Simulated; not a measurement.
# Cu2P2, PBE: a self-consistent calculation at fixed positions

Program: an electronic-structure code (development build), plane waves with its own PAW datasets. The cell is a known structure type with other elements put in, at an estimated volume. It was generated, and needn't be a real material.

## Input

Lengths are in Å, energies in eV and positions fractional. Keys for the starting density, mixing and convergence are left out.

```yaml
crystal:
  lattice:
    - [4.99689879, 2.4984494, 2.4984494]
    - [2.4984494, 4.99689879, 2.4984494]
    - [2.4984494, 2.4984494, 4.99689879]
  atoms:
    - { symbol: Cu, position: [0.0, 0.0, 0.0], spin: 1.0 }
    - { symbol: Cu, position: [0.5, 0.5, 0.5], spin: 1.0 }
    - { symbol: P, position: [0.25, 0.25, 0.25] }
    - { symbol: P, position: [0.75, 0.75, 0.75] }
kpoints:
  mp_grid: { grid: [6, 6, 6], shift: [0.0, 0.0, 0.0] }
magnetization:
  spin_polarized: true
scf:
  occupations: { method: gaussian, width: 0.0137 }
hamiltonian:
  pseudopotentials: { kind: paw }
  xc: pbe
basis:
  ecutwfc: 420
```

## Result

- Free energy: -14760.7685 eV per cell, -3690.1921 eV per atom (its zero depends on the PAW datasets)
- Energy extrapolated to zero smearing: -14760.7683 eV per cell
- Valence electrons: 48
- k-points at the start of the run: 32
- Spin: collinear, with every site's spin moment under 0.01 μB

Electrons near each atom are the smooth valence density's integral over a sphere (radii in Å: Cu 1.40, P 1.39). The spheres may overlap, only waves up to 11 Å⁻¹ are summed, and the values aren't ionic charges.

| Atom | Electrons |
|---|---|
| Cu 1 | 18.63 |
| Cu 2 | 18.63 |
| P 3 | 4.39 |
| P 4 | 4.39 |

Long-wave Fourier components of the smooth valence density, as its integral over the cell times exp(-iG·r), in electrons:

| h k l | d, Å | Re | Im |
|---|---|---|---|
| 2 2 2 | 2.885 | 25.4 | 0.00 |
| 0 1 1 | 2.885 | 25.4 | 0.00 |
| 1 0 1 | 2.885 | 25.4 | 0.00 |
| 1 1 0 | 2.885 | 25.4 | 0.00 |
| 1 1 2 | 2.498 | 28.4 | 0.00 |
| 1 2 1 | 2.498 | 28.4 | 0.00 |
| 2 1 1 | 2.498 | 28.4 | 0.00 |
| 3 2 3 | 1.767 | 20.5 | 0.00 |
| 2 3 3 | 1.767 | 20.5 | 0.00 |
| 3 3 2 | 1.767 | 20.5 | 0.00 |
| 0 1 -1 | 1.767 | 20.5 | 0.00 |
| 1 0 -1 | 1.767 | 20.5 | 0.00 |
| 1 -1 0 | 1.767 | 20.5 | 0.00 |
| 3 3 4 | 1.507 | 17.6 | 0.00 |

This state isn't known to be the ground state.
